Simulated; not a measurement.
# Na2P2Mn2, PBE: a self-consistent calculation at fixed positions

Program: an electronic-structure code (development build), plane waves with its own PAW datasets. The cell is a known structure type with other elements put in, then strained and with its atoms displaced. It was generated, and needn't be a real material.

## Input

Lengths are in Å, energies in eV and positions fractional. Keys for the starting density, mixing and convergence are left out.

```yaml
crystal:
  lattice:
    - [3.883493, 0.026856, -0.003312]
    - [0.026856, 3.921361, 0.035594]
    - [-0.005958, 0.06402, 7.069495]
  atoms:
    - { symbol: Na, position: [0.029017, 0.47049, 0.637553] }
    - { symbol: Na, position: [0.484442, 0.9962, 0.346544] }
    - { symbol: P, position: [0.007789, 0.53753, 0.175972] }
    - { symbol: P, position: [0.519148, 0.002507, 0.83029] }
    - { symbol: Mn, position: [0.026513, 0.995501, 0.020723] }
    - { symbol: Mn, position: [0.472002, 0.483847, 0.970431] }
kpoints:
  mp_grid: { grid: [5, 5, 3], shift: [0.5, 0.0, 0.5] }
magnetization:
  spin_polarized: false
scf:
  occupations: { method: fermi_dirac }
  lower_state_search: "off"
hamiltonian:
  pseudopotentials: { kind: paw }
  xc: pbe
basis:
  ecutwfc: 420
```

## Result

- Free energy: -12283.4924 eV per cell, -2047.2487 eV per atom (its zero depends on the PAW datasets)
- Energy extrapolated to zero smearing: -12283.3630 eV per cell
- Valence electrons: 58
- k-points at the start of the run: 38
- Spin: not polarised

Electrons near each atom are the smooth valence density's integral over a sphere (radii in Å: Na 1.40, P 1.39, Mn 1.40). The spheres may overlap, only waves up to 11 Å⁻¹ are summed, and the values aren't ionic charges.

| Atom | Electrons |
|---|---|
| Na 1 | 8.30 |
| Na 2 | 8.31 |
| P 3 | 4.91 |
| P 4 | 4.96 |
| Mn 5 | 15.01 |
| Mn 6 | 14.97 |

Long-wave Fourier components of the smooth valence density, as the integral over the cell of the density times exp(-iG·r), in electrons:

| h k l | d, Å | Re | Im |
|---|---|---|---|
| 0 0 1 | 7.069 | 21.4 | 0.18 |
| 0 1 0 | 3.921 | 0.26 | -1.43 |
| 1 0 0 | 3.883 | -0.04 | -5.94 |
| 0 0 2 | 3.534 | 15.1 | 0.95 |
| 0 1 1 | 3.455 | 2.67 | -10.3 |
| 1 0 -1 | 3.406 | -0.64 | -5.90 |
| 0 1 -1 | 3.402 | -1.14 | 10.7 |
| 1 0 1 | 3.401 | -0.28 | 0.87 |
| 1 1 0 | 2.778 | 3.59 | 1.24 |
| 1 -1 0 | 2.740 | 4.19 | 0.50 |
| 0 1 2 | 2.649 | -1.37 | 7.48 |
| 1 0 -2 | 2.616 | 1.99 | 16.9 |
| 1 0 2 | 2.611 | 0.94 | -22.4 |
| 0 1 -2 | 2.602 | -0.22 | -8.65 |

This state isn't known to be the ground state. Spin polarisation was switched off, and a magnetic state may lie much lower.
